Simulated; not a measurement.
# N8, PBE: a self-consistent calculation at fixed positions

Program: an electronic-structure code (development build), plane waves with its own PAW datasets. The cell is strained, with displaced atoms. It was generated, and needn't be a real material.

## Input

Lengths are in Å, energies in eV and positions fractional. Keys for the starting density, mixing and convergence are left out.

```yaml
crystal:
  lattice:
    - [5.72615208, -0.00852702, -0.03076729]
    - [-0.00852702, 5.734365, 0.03948124]
    - [-0.03076729, 0.03948124, 5.75674364]
  atoms:
    - { symbol: "N", position: [0.05038326, 0.04892748, 0.05081447] }
    - { symbol: "N", position: [0.44766977, 0.95134131, 0.55161197] }
    - { symbol: "N", position: [0.55019758, 0.44568688, 0.93760298] }
    - { symbol: "N", position: [0.94868082, 0.55000951, 0.44903125] }
    - { symbol: "N", position: [0.95370396, 0.94210044, 0.93903374] }
    - { symbol: "N", position: [0.55582039, 0.04927809, 0.44685553] }
    - { symbol: "N", position: [0.45276011, 0.55921076, 0.05645341] }
    - { symbol: "N", position: [0.06087182, 0.44932383, 0.5538492] }
kpoints:
  mp_grid: { grid: [3, 3, 3], shift: [0.0, 0.5, 0.0] }
magnetization:
  spin_polarized: false
scf:
  occupations: { method: cold, width: 0.0778 }
  lower_state_search: "off"
hamiltonian:
  pseudopotentials: { kind: paw }
  xc: pbe
basis:
  ecutwfc: 420
```

## Result

- Free energy: -3071.2406 eV per cell, -383.9051 eV per atom (its zero depends on the PAW datasets)
- Energy extrapolated to zero smearing: -3071.2406 eV per cell
- Valence electrons: 40
- k-points at the start of the run: 14
- Spin: not polarised

Electrons near each atom are the smooth valence density's integral over a sphere (radii in Å: N 1.02). The spheres may overlap, only waves up to 11 Å⁻¹ are summed, and the values aren't ionic charges.

| Atom | Electrons |
|---|---|
| N 1 | 5.74 |
| N 2 | 5.81 |
| N 3 | 5.50 |
| N 4 | 5.74 |
| N 5 | 5.74 |
| N 6 | 5.81 |
| N 7 | 5.50 |
| N 8 | 5.74 |

Long-wave Fourier components of the smooth valence density, as its integral over the cell times exp(-iG·r), in electrons:

| h k l | d, Å | Re | Im |
|---|---|---|---|
| 0 0 1 | 5.756 | -0.23 | 0.45 |
| 0 1 0 | 5.734 | 0.10 | 0.33 |
| 1 0 0 | 5.726 | -0.03 | -0.19 |
| 0 1 1 | 4.090 | 0.21 | 0.26 |
| 1 0 -1 | 4.081 | 0.04 | -0.12 |
| 1 -1 0 | 4.058 | 0.02 | -0.02 |
| 1 1 0 | 4.046 | 0.00 | 0.20 |
| 1 0 1 | 4.038 | 0.20 | 0.23 |
| 0 1 -1 | 4.035 | -0.01 | 0.35 |
| 1 -1 -1 | 3.344 | 23.1 | -0.76 |
| 1 1 1 | 3.313 | 23.2 | -0.16 |
| 1 1 -1 | 3.307 | 23.7 | -0.59 |
| 1 -1 1 | 3.290 | 23.5 | -0.07 |
| 0 0 2 | 2.878 | 19.0 | 0.43 |

This state isn't known to be the ground state.
